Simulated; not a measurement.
# CaF6Ti, PBE +U: a self-consistent calculation at fixed positions

Program: an electronic-structure code (development build), plane waves with its own PAW datasets. The cell is strained, with displaced atoms. It was generated, and needn't be a real material.

## Input

Lengths are in Å, energies in eV and positions fractional. Keys for the starting density, mixing and convergence are left out.

```yaml
crystal:
  lattice:
    - [2.94777, 1.700306, 4.813635]
    - [-2.950974, 1.703304, 4.814536]
    - [-2.946775, -5.109097, 0.002279]
  atoms:
    - { symbol: Ca, position: [0.00778, 0.493348, 0.505488] }
    - { symbol: F, position: [0.465995, 0.723214, 0.231124] }
    - { symbol: F, position: [0.950017, 0.231558, 0.715054] }
    - { symbol: F, position: [0.958527, 0.231245, 0.235358] }
    - { symbol: F, position: [0.534202, 0.279314, 0.766112] }
    - { symbol: F, position: [0.041628, 0.767344, 0.767829] }
    - { symbol: F, position: [0.035766, 0.77061, 0.274987] }
    - { symbol: Ti, position: [0.010209, 0.995935, 0.006127] }
kpoints:
  mp_grid: { grid: [4, 4, 4], shift: [0.0, 0.5, 0.5] }
magnetization:
  spin_polarized: false
scf:
  occupations: { method: fermi_dirac }
hamiltonian:
  pseudopotentials: { kind: paw }
  xc: pbe
  hubbard:
    projectors: all-electron-ortho-atomic
    sites: [{ species: Ti, l: d, u_eff: 3.92 }]
basis:
  ecutwfc: 420
```

## Result

- Free energy: -9175.1408 eV per cell, -1146.8926 eV per atom (its zero depends on the PAW datasets)
- Energy extrapolated to zero smearing: -9175.1408 eV per cell
- Valence electrons: 64
- k-points at the start of the run: 32
- Spin: not polarised

Electrons near each atom are the smooth valence density's integral over a sphere (radii in Å: Ca 1.40, F 0.96, Ti 1.40). The spheres may overlap, only waves up to 11 Å⁻¹ are summed, and the values aren't ionic charges.

| Atom | Electrons |
|---|---|
| Ca 1 | 8.58 |
| F 2 | 6.72 |
| F 3 | 6.71 |
| F 4 | 6.71 |
| F 5 | 6.71 |
| F 6 | 6.71 |
| F 7 | 6.71 |
| Ti 8 | 11.35 |

Eigenvalues of the Hubbard occupation matrices (for one spin):

- Ti 8 3d: 0.13 0.14 0.14 0.25 0.26

Long-wave Fourier components of the smooth valence density, as its integral over the cell times exp(-iG·r), in electrons:

| h k l | d, Å | Re | Im |
|---|---|---|---|
| 0 0 1 | 4.819 | 1.89 | -0.13 |
| 0 1 0 | 4.818 | 2.36 | -0.09 |
| 1 1 0 | 4.815 | 16.3 | -0.10 |
| 1 0 -1 | 4.814 | 1.92 | -0.12 |
| 1 0 0 | 4.172 | 27.3 | -0.34 |
| 0 1 1 | 4.171 | 27.1 | 0.31 |
| 1 1 -1 | 4.170 | 27.2 | 0.07 |
| 0 1 -1 | 2.952 | 1.49 | 1.64 |
| 1 1 1 | 2.950 | 2.29 | -0.07 |
| 1 -1 -1 | 2.949 | 1.48 | -0.50 |
| 1 2 0 | 2.949 | 2.54 | -0.42 |
| 1 0 -2 | 2.949 | 1.54 | -0.01 |
| 2 1 -1 | 2.947 | 2.55 | -0.76 |
| 1 0 1 | 2.517 | -2.76 | -0.62 |

This state isn't known to be the ground state.
